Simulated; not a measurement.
# Ir4As4S4, r2SCAN: a self-consistent calculation at fixed positions

Program: an electronic-structure code (development build), plane waves with its own PAW datasets. The cell is a known structure type with other elements put in, then strained and with its atoms displaced. It was generated, and needn't be a real material.

## Input

Lengths are in Å, energies in eV and positions fractional. Keys for the starting density, mixing and convergence are left out.

```yaml
crystal:
  lattice:
    - [5.812118, -0.041777, 0.002634]
    - [-0.04174, 5.715081, -0.010363]
    - [0.002622, -0.010326, 5.618937]
  atoms:
    - { symbol: Ir, position: [0.007897, 0.273595, 0.00124] }
    - { symbol: Ir, position: [0.02556, 0.751483, 0.506775] }
    - { symbol: Ir, position: [0.450233, 0.199755, 0.4783] }
    - { symbol: Ir, position: [0.496781, 0.729386, 0.964652] }
    - { symbol: As, position: [0.35679, 0.623897, 0.340076] }
    - { symbol: As, position: [0.637165, 0.367464, 0.902723] }
    - { symbol: As, position: [0.127713, 0.651928, 0.893081] }
    - { symbol: As, position: [0.909934, 0.346309, 0.344863] }
    - { symbol: S, position: [0.63477, 0.84086, 0.613809] }
    - { symbol: S, position: [0.34977, 0.160644, 0.080849] }
    - { symbol: S, position: [0.863011, 0.86518, 0.101992] }
    - { symbol: S, position: [0.168838, 0.146893, 0.628978] }
kpoints:
  mp_grid: { grid: [3, 3, 3], shift: [0.5, 0.5, 0.5] }
magnetization:
  spin_polarized: false
scf:
  occupations: { method: fermi_dirac, width: 0.0427 }
  lower_state_search: "off"
hamiltonian:
  pseudopotentials: { kind: paw }
  xc: r2scan
basis:
  ecutwfc: 500
```

## Result

- Free energy: -70876.0512 eV per cell, -5906.3376 eV per atom (its zero depends on the PAW datasets)
- Energy extrapolated to zero smearing: -70876.0512 eV per cell
- Valence electrons: 152
- k-points at the start of the run: 14
- Spin: not polarised

Electrons near each atom are the smooth valence density's integral over a sphere (radii in Å: Ir 1.40, As 1.40, S 1.32). The spheres may overlap, only waves up to 11 Å⁻¹ are summed, and the values aren't ionic charges.

| Atom | Electrons |
|---|---|
| Ir 1 | 17.03 |
| Ir 2 | 16.37 |
| Ir 3 | 16.71 |
| Ir 4 | 16.74 |
| As 5 | 14.54 |
| As 6 | 14.66 |
| As 7 | 14.92 |
| As 8 | 14.81 |
| S 9 | 5.66 |
| S 10 | 5.89 |
| S 11 | 5.54 |
| S 12 | 6.56 |

Long-wave Fourier components of the smooth valence density, as its integral over the cell times exp(-iG·r), in electrons:

| h k l | d, Å | Re | Im |
|---|---|---|---|
| 1 0 0 | 5.812 | 3.52 | -11.4 |
| 0 1 0 | 5.715 | -21.7 | -0.07 |
| 0 0 1 | 5.619 | 7.26 | -3.09 |
| 1 -1 0 | 4.105 | -17.2 | 2.52 |
| 1 1 0 | 4.045 | 9.90 | -1.41 |
| 1 0 1 | 4.041 | -3.17 | 4.01 |
| 1 0 -1 | 4.038 | 0.85 | 9.59 |
| 0 1 -1 | 4.014 | -3.49 | -3.86 |
| 0 1 1 | 3.999 | -17.0 | 3.04 |
| 1 -1 1 | 3.320 | 12.5 | 23.2 |
| 1 -1 -1 | 3.309 | -13.9 | 18.5 |
| 1 1 -1 | 3.286 | 15.9 | -21.6 |
| 1 1 1 | 3.280 | 1.85 | -23.4 |
| 2 0 0 | 2.906 | 33.8 | 1.35 |

This state isn't known to be the ground state.
